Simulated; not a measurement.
# Ge4Ni4Pr2, PBE +U: a self-consistent calculation at fixed positions

Program: an electronic-structure code (development build), plane waves with its own PAW datasets. The cell is strained, with displaced atoms. It was generated, and needn't be a real material.

## Input

Lengths are in Å, energies in eV and positions fractional. Keys for the starting density, mixing and convergence are left out.

```yaml
crystal:
  lattice:
    - [-2.089458, 6.270363, 5.049566]
    - [4.19413, -0.029975, 0.044173]
    - [2.029508, 1.991433, -4.950365]
  atoms:
    - { symbol: Ge, position: [0.213731, 0.350251, 0.441887] }
    - { symbol: Ge, position: [0.67737, 0.381088, 0.885326] }
    - { symbol: Ge, position: [0.322411, 0.620365, 0.052045] }
    - { symbol: Ge, position: [0.821376, 0.619125, 0.568266] }
    - { symbol: Ni, position: [0.139176, 0.741743, 0.653197], spin: 2.0 }
    - { symbol: Ni, position: [0.622094, 0.723561, 0.172028], spin: -2.0 }
    - { symbol: Ni, position: [0.3437, 0.209739, 0.853114], spin: 2.0 }
    - { symbol: Ni, position: [0.879168, 0.205567, 0.387514], spin: -2.0 }
    - { symbol: Pr, position: [0.00418, 0.011402, 0.998459], spin: 2.0 }
    - { symbol: Pr, position: [0.495986, 0.011838, 0.507942], spin: -2.0 }
kpoints:
  mp_grid: { grid: [3, 5, 4], shift: [0.0, 0.5, 0.5] }
magnetization:
  spin_polarized: true
scf:
  occupations: { method: fermi_dirac }
hamiltonian:
  pseudopotentials: { kind: paw }
  xc: pbe
  hubbard:
    projectors: all-electron-ortho-atomic
    sites:
      - { species: Ni, l: d, u_eff: 2.4 }
      - { species: Pr, l: f, u_eff: 3.63 }
basis:
  ecutwfc: 420
```

## Result

- Free energy: -54407.2106 eV per cell, -5440.7211 eV per atom (its zero depends on the PAW datasets)
- Energy extrapolated to zero smearing: -54407.1094 eV per cell
- Valence electrons: 154
- k-points at the start of the run: 30
- Spin: collinear
- Total spin moment of the cell: about 0.1 μB

Electrons near each atom are the smooth valence density's integral over a sphere (radii in Å: Ge 1.40, Ni 1.38, Pr 1.40). The spheres may overlap, only waves up to 11 Å⁻¹ are summed, and the values aren't ionic charges. The spin moments are the program's own, from other spheres that don't overlap.

| Atom | Electrons | Spin moment, μB |
|---|---|---|
| Ge 1 | 13.35 | 0.00 |
| Ge 2 | 13.08 | 0.00 |
| Ge 3 | 13.42 | 0.00 |
| Ge 4 | 13.38 | 0.00 |
| Ni 5 | 17.88 | 0.00 |
| Ni 6 | 17.74 | 0.01 |
| Ni 7 | 18.01 | 0.00 |
| Ni 8 | 17.66 | -0.01 |
| Pr 9 | 10.39 | 2.00 |
| Pr 10 | 10.46 | -1.97 |

Long-wave Fourier components of the smooth valence density, as its integral over the cell times exp(-iG·r), in electrons:

| h k l | d, Å | Re | Im |
|---|---|---|---|
| 1 0 0 | 7.699 | -1.33 | -5.25 |
| 0 0 1 | 5.125 | -5.96 | 6.78 |
| 1 0 -1 | 4.995 | -42.3 | -8.30 |
| 0 1 0 | 3.896 | -10.8 | -1.64 |
| 2 0 0 | 3.849 | -22.3 | 2.75 |
| 1 -1 -1 | 3.837 | -26.9 | 7.94 |
| 1 0 1 | 3.784 | -5.95 | -1.95 |
| 1 -1 0 | 3.702 | 7.10 | -0.55 |
| 0 1 1 | 3.635 | 2.19 | 2.16 |
| 2 0 -1 | 3.632 | 0.91 | 4.87 |
| 1 1 0 | 3.287 | 1.37 | -4.73 |
| 2 -1 -1 | 3.264 | 1.71 | -4.12 |
| 2 -1 0 | 2.964 | -5.24 | 2.40 |
| 1 1 1 | 2.921 | -3.07 | -3.73 |

This state isn't known to be the ground state. An open f shell has many self-consistent states, and a run often ends in a higher one.
